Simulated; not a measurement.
# Zn4Nd2, PBE: a self-consistent calculation at fixed positions

Program: an electronic-structure code (development build), plane waves with its own PAW datasets. The cell matches entry 1523449 of the Crystallography Open Database, at 1.020 times its volume per atom.

## Input

Lengths are in Å, energies in eV and positions fractional. Keys for the starting density, mixing and convergence are left out.

```yaml
crystal:
  lattice:
    - [-2.313574, 3.728292, 3.802274]
    - [4.627149, 0.0, 0.0]
    - [2.313574, 3.728292, -3.802274]
  atoms:
    - { symbol: Zn, position: [0.21, 0.159, 0.892] }
    - { symbol: Zn, position: [0.608, 0.159, 0.29] }
    - { symbol: Zn, position: [0.79, 0.841, 0.108] }
    - { symbol: Zn, position: [0.392, 0.841, 0.71] }
    - { symbol: Nd, position: [0.797, 0.547, 0.703] }
    - { symbol: Nd, position: [0.203, 0.453, 0.297] }
kpoints:
  mp_grid: { grid: [4, 5, 4], shift: [0.5, 0.5, 0.5] }
magnetization:
  spin_polarized: false
scf:
  occupations: { method: fermi_dirac }
  lower_state_search: "off"
hamiltonian:
  pseudopotentials: { kind: paw }
  xc: pbe
basis:
  ecutwfc: 420
```

## Result

- Free energy: -27936.9768 eV per cell, -4656.1628 eV per atom (its zero depends on the PAW datasets)
- Energy extrapolated to zero smearing: -27936.3508 eV per cell
- Valence electrons: 76
- k-points at the start of the run: 26
- Spin: not polarised

Electrons near each atom are the smooth valence density's integral over a sphere (radii in Å: Zn 1.40, Nd 1.40). The spheres may overlap, only waves up to 11 Å⁻¹ are summed, and the values aren't ionic charges.

| Atom | Electrons |
|---|---|
| Zn 1 | 11.27 |
| Zn 2 | 11.27 |
| Zn 3 | 11.27 |
| Zn 4 | 11.27 |
| Nd 5 | 11.51 |
| Nd 6 | 11.51 |

Long-wave Fourier components of the smooth valence density, as its integral over the cell times exp(-iG·r), in electrons:

| h k l | d, Å | Re | Im |
|---|---|---|---|
| 0 0 1 | 5.324 | 5.05 | 0.00 |
| 1 0 0 | 5.324 | -5.05 | 0.00 |
| 0 1 0 | 3.953 | 4.27 | 0.00 |
| 1 -1 -1 | 3.953 | 4.27 | 0.00 |
| 1 0 -1 | 3.802 | -1.72 | 0.00 |
| 1 0 1 | 3.728 | 13.7 | 0.00 |
| 0 1 -1 | 2.733 | 15.5 | 0.00 |
| 1 1 0 | 2.733 | -15.5 | 0.00 |
| 1 -1 -2 | 2.733 | 15.5 | 0.00 |
| 2 -1 -1 | 2.733 | -15.5 | 0.00 |
| 0 1 2 | 2.712 | 24.6 | 0.00 |
| 1 1 1 | 2.712 | 24.6 | 0.00 |
| 1 -1 1 | 2.712 | 24.6 | 0.00 |
| 2 -1 0 | 2.712 | 24.6 | 0.00 |

This state isn't known to be the ground state.
